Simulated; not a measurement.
# LuS2Ta, r2SCAN: a self-consistent calculation at fixed positions

Program: an electronic-structure code (development build), plane waves with its own PAW datasets. The cell is a known structure type with other elements put in, then strained and with its atoms displaced. It was generated, and needn't be a real material.

## Input

Lengths are in Å, energies in eV and positions fractional. Keys for the starting density, mixing and convergence are left out.

```yaml
crystal:
  lattice:
    - [1.85204, 3.214595, -0.003045]
    - [-1.861443, 3.220024, 0.001672]
    - [-0.005863, -2.146384, 7.081332]
  atoms:
    - { symbol: Lu, position: [0.488746, 0.528672, 0.515651] }
    - { symbol: S, position: [0.257797, 0.217165, 0.682572] }
    - { symbol: S, position: [0.812098, 0.68278, 0.319581] }
    - { symbol: Ta, position: [0.004988, 0.034998, 0.980812] }
kpoints:
  mp_grid: { grid: [6, 6, 3], shift: [0.5, 0.5, 0.5] }
magnetization:
  spin_polarized: false
scf:
  occupations: { method: gaussian, width: 0.0106 }
  lower_state_search: "off"
hamiltonian:
  pseudopotentials: { kind: paw }
  xc: r2scan
basis:
  ecutwfc: 500
```

## Result

- Free energy: -26500.7675 eV per cell, -6625.1919 eV per atom (its zero depends on the PAW datasets)
- Energy extrapolated to zero smearing: -26500.7674 eV per cell
- Valence electrons: 50
- k-points at the start of the run: 54
- Spin: not polarised

Electrons near each atom are the smooth valence density's integral over a sphere (radii in Å: Lu 1.40, S 1.32, Ta 1.40). The spheres may overlap, only waves up to 11 Å⁻¹ are summed, and the values aren't ionic charges.

| Atom | Electrons |
|---|---|
| Lu 1 | 23.38 |
| S 2 | 5.65 |
| S 3 | 5.55 |
| Ta 4 | 10.61 |

Long-wave Fourier components of the smooth valence density, as its integral over the cell times exp(-iG·r), in electrons:

| h k l | d, Å | Re | Im |
|---|---|---|---|
| 0 0 1 | 7.081 | -16.0 | 3.61 |
| 0 0 2 | 3.540 | 21.8 | -1.68 |
| 0 1 0 | 3.185 | -11.6 | 1.54 |
| 1 1 -1 | 3.181 | -9.42 | -2.06 |
| 1 0 0 | 3.175 | -10.1 | -1.66 |
| 0 1 -1 | 3.080 | 19.1 | -5.22 |
| 1 1 0 | 3.079 | 18.1 | -4.10 |
| 1 0 -1 | 3.077 | 18.4 | 3.14 |
| 0 1 1 | 2.756 | 25.5 | -3.77 |
| 1 1 -2 | 2.752 | 24.3 | -0.97 |
| 1 0 1 | 2.746 | 25.5 | -0.75 |
| 1 0 -2 | 2.565 | -7.39 | -6.13 |
| 1 1 1 | 2.564 | -8.04 | 2.73 |
| 0 1 -2 | 2.564 | -7.73 | -1.56 |

This state isn't known to be the ground state.
